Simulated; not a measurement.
# Si2Mo10B4, r2SCAN: a self-consistent calculation at fixed positions

Program: an electronic-structure code (development build), plane waves with its own PAW datasets. The cell is strained, with displaced atoms. It was generated, and needn't be a real material.

## Input

Lengths are in Å, energies in eV and positions fractional. Keys for the starting density, mixing and convergence are left out.

```yaml
crystal:
  lattice:
    - [-0.001252, 5.887007, 0.00949]
    - [5.904711, -0.001252, -0.002917]
    - [2.954406, 2.934172, -5.380453]
  atoms:
    - { symbol: Si, position: [0.261428, 0.25087, 0.502521] }
    - { symbol: Si, position: [0.746008, 0.748618, 0.493899] }
    - { symbol: Mo, position: [0.814025, 0.296526, 0.729037] }
    - { symbol: Mo, position: [0.31303, 0.497135, 0.702143] }
    - { symbol: Mo, position: [0.477517, 0.970198, 0.710316] }
    - { symbol: Mo, position: [0.981534, 0.796921, 0.712577] }
    - { symbol: Mo, position: [0.669306, 0.502103, 0.302199] }
    - { symbol: Mo, position: [0.20117, 0.699697, 0.269077] }
    - { symbol: Mo, position: [0.031072, 0.217181, 0.26246] }
    - { symbol: Mo, position: [0.50733, 0.0167, 0.270404] }
    - { symbol: Mo, position: [0.999199, 0.99373, 0.003043] }
    - { symbol: Mo, position: [0.497131, 0.494216, 0.004441] }
    - { symbol: B, position: [0.876184, 0.378814, 0.994124] }
    - { symbol: B, position: [0.371278, 0.11413, 0.99814] }
    - { symbol: B, position: [0.123447, 0.628501, 0.001217] }
    - { symbol: B, position: [0.63344, 0.88042, 0.999678] }
kpoints:
  mp_grid: { grid: [4, 4, 4], shift: [0.0, 0.0, 0.0] }
magnetization:
  spin_polarized: false
scf:
  occupations: { method: methfessel_paxton, width: 0.0426 }
  lower_state_search: "off"
hamiltonian:
  pseudopotentials: { kind: paw }
  xc: r2scan
basis:
  ecutwfc: 500
```

## Result

- Free energy: -51584.8787 eV per cell, -3224.0549 eV per atom (its zero depends on the PAW datasets)
- Energy extrapolated to zero smearing: -51584.8783 eV per cell
- Valence electrons: 160
- k-points at the start of the run: 36
- Spin: not polarised

Electrons near each atom are the smooth valence density's integral over a sphere (radii in Å: Si 1.40, Mo 1.40, B 1.15). The spheres may overlap, only waves up to 11 Å⁻¹ are summed, and the values aren't ionic charges.

| Atom | Electrons |
|---|---|
| Si 1 | 4.56 |
| Si 2 | 4.39 |
| Mo 3 | 13.13 |
| Mo 4 | 13.18 |
| Mo 5 | 13.11 |
| Mo 6 | 13.08 |
| Mo 7 | 13.18 |
| Mo 8 | 13.21 |
| Mo 9 | 13.13 |
| Mo 10 | 13.23 |
| Mo 11 | 13.36 |
| Mo 12 | 13.36 |
| B 13 | 3.31 |
| B 14 | 3.33 |
| B 15 | 3.34 |
| B 16 | 3.33 |

Long-wave Fourier components of the smooth valence density, as its integral over the cell times exp(-iG·r), in electrons:

| h k l | d, Å | Re | Im |
|---|---|---|---|
| 0 0 1 | 5.384 | 9.01 | -0.97 |
| 0 1 1 | 5.179 | 0.12 | -0.96 |
| 0 1 0 | 5.175 | -1.30 | 0.70 |
| 1 0 0 | 5.172 | -2.28 | -2.98 |
| 1 0 1 | 5.158 | 0.22 | 2.30 |
| 1 -1 0 | 4.170 | -2.98 | 0.87 |
| 1 1 1 | 4.168 | -1.22 | 0.61 |
| 1 -1 -1 | 3.301 | 13.5 | 1.65 |
| 1 1 0 | 3.298 | 16.7 | -0.78 |
| 1 1 2 | 3.293 | 16.0 | 3.68 |
| 1 -1 1 | 3.292 | 12.0 | -0.31 |
| 1 0 -1 | 3.069 | 4.43 | -1.76 |
| 0 1 2 | 3.068 | 1.03 | -2.23 |
| 0 1 -1 | 3.066 | 4.10 | -1.73 |

This state isn't known to be the ground state.
